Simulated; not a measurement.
# Te4Ce2, PBE +U: a self-consistent calculation at fixed positions

Program: an electronic-structure code (development build), plane waves with its own PAW datasets. The cell is strained, with displaced atoms. It was generated, and needn't be a real material.

## Input

Lengths are in Å, energies in eV and positions fractional. Keys for the starting density, mixing and convergence are left out.

```yaml
crystal:
  lattice:
    - [4.455586, 0.003118, -0.027056]
    - [0.003118, 4.343287, -0.022477]
    - [-0.05459, -0.045351, 8.822184]
  atoms:
    - { symbol: Te, position: [0.053934, 0.984553, 0.99483] }
    - { symbol: Te, position: [0.472308, 0.555409, 0.999141] }
    - { symbol: Te, position: [0.486859, 0.040946, 0.626972] }
    - { symbol: Te, position: [0.01182, 0.526402, 0.362825] }
    - { symbol: Ce, position: [0.508009, 0.982447, 0.261264], spin: 1.0 }
    - { symbol: Ce, position: [0.006481, 0.433203, 0.752826], spin: 1.0 }
kpoints:
  mp_grid: { grid: [4, 4, 2], shift: [0.5, 0.5, 0.5] }
magnetization:
  spin_polarized: true
scf:
  occupations: { method: gaussian, width: 0.0874 }
hamiltonian:
  pseudopotentials: { kind: paw }
  xc: pbe
  hubbard:
    projectors: all-electron-ortho-atomic
    sites: [{ species: Ce, l: f, u_eff: 4.47 }]
basis:
  ecutwfc: 420
```

## Result

- Free energy: -41075.2349 eV per cell, -6845.8725 eV per atom (its zero depends on the PAW datasets)
- Energy extrapolated to zero smearing: -41075.2317 eV per cell
- Valence electrons: 88
- k-points at the start of the run: 16
- Spin: collinear
- Total spin moment of the cell: about 2.0 μB

Electrons near each atom are the smooth valence density's integral over a sphere (radii in Å: Te 1.40, Ce 1.40). The spheres may overlap, only waves up to 11 Å⁻¹ are summed, and the values aren't ionic charges. The spin moments are the program's own, from other spheres that don't overlap.

| Atom | Electrons | Spin moment, μB |
|---|---|---|
| Te 1 | 14.33 | 0.00 |
| Te 2 | 14.32 | 0.00 |
| Te 3 | 14.24 | -0.01 |
| Te 4 | 14.21 | -0.01 |
| Ce 5 | 9.36 | 0.98 |
| Ce 6 | 9.41 | 0.97 |

Long-wave Fourier components of the smooth valence density, as its integral over the cell times exp(-iG·r), in electrons:

| h k l | d, Å | Re | Im |
|---|---|---|---|
| 0 0 1 | 8.821 | 9.01 | -0.05 |
| 1 0 0 | 4.455 | -0.50 | -8.06 |
| 0 0 2 | 4.411 | 7.44 | 2.08 |
| 0 1 0 | 4.343 | 1.00 | 2.03 |
| 1 0 -1 | 3.997 | -0.13 | -1.18 |
| 1 0 1 | 3.957 | 1.42 | -8.11 |
| 0 1 -1 | 3.913 | -7.26 | 1.31 |
| 0 1 1 | 3.881 | 6.56 | 10.1 |
| 1 0 -2 | 3.154 | -1.83 | -24.4 |
| 1 0 2 | 3.115 | -1.59 | 14.6 |
| 1 1 0 | 3.112 | -9.44 | -2.12 |
| 0 1 -2 | 3.111 | 5.54 | 23.4 |
| 1 -1 0 | 3.108 | -10.7 | -0.44 |
| 0 1 2 | 3.079 | -2.72 | -12.3 |

This state isn't known to be the ground state. An open f shell has many self-consistent states, and a run often ends in a higher one.
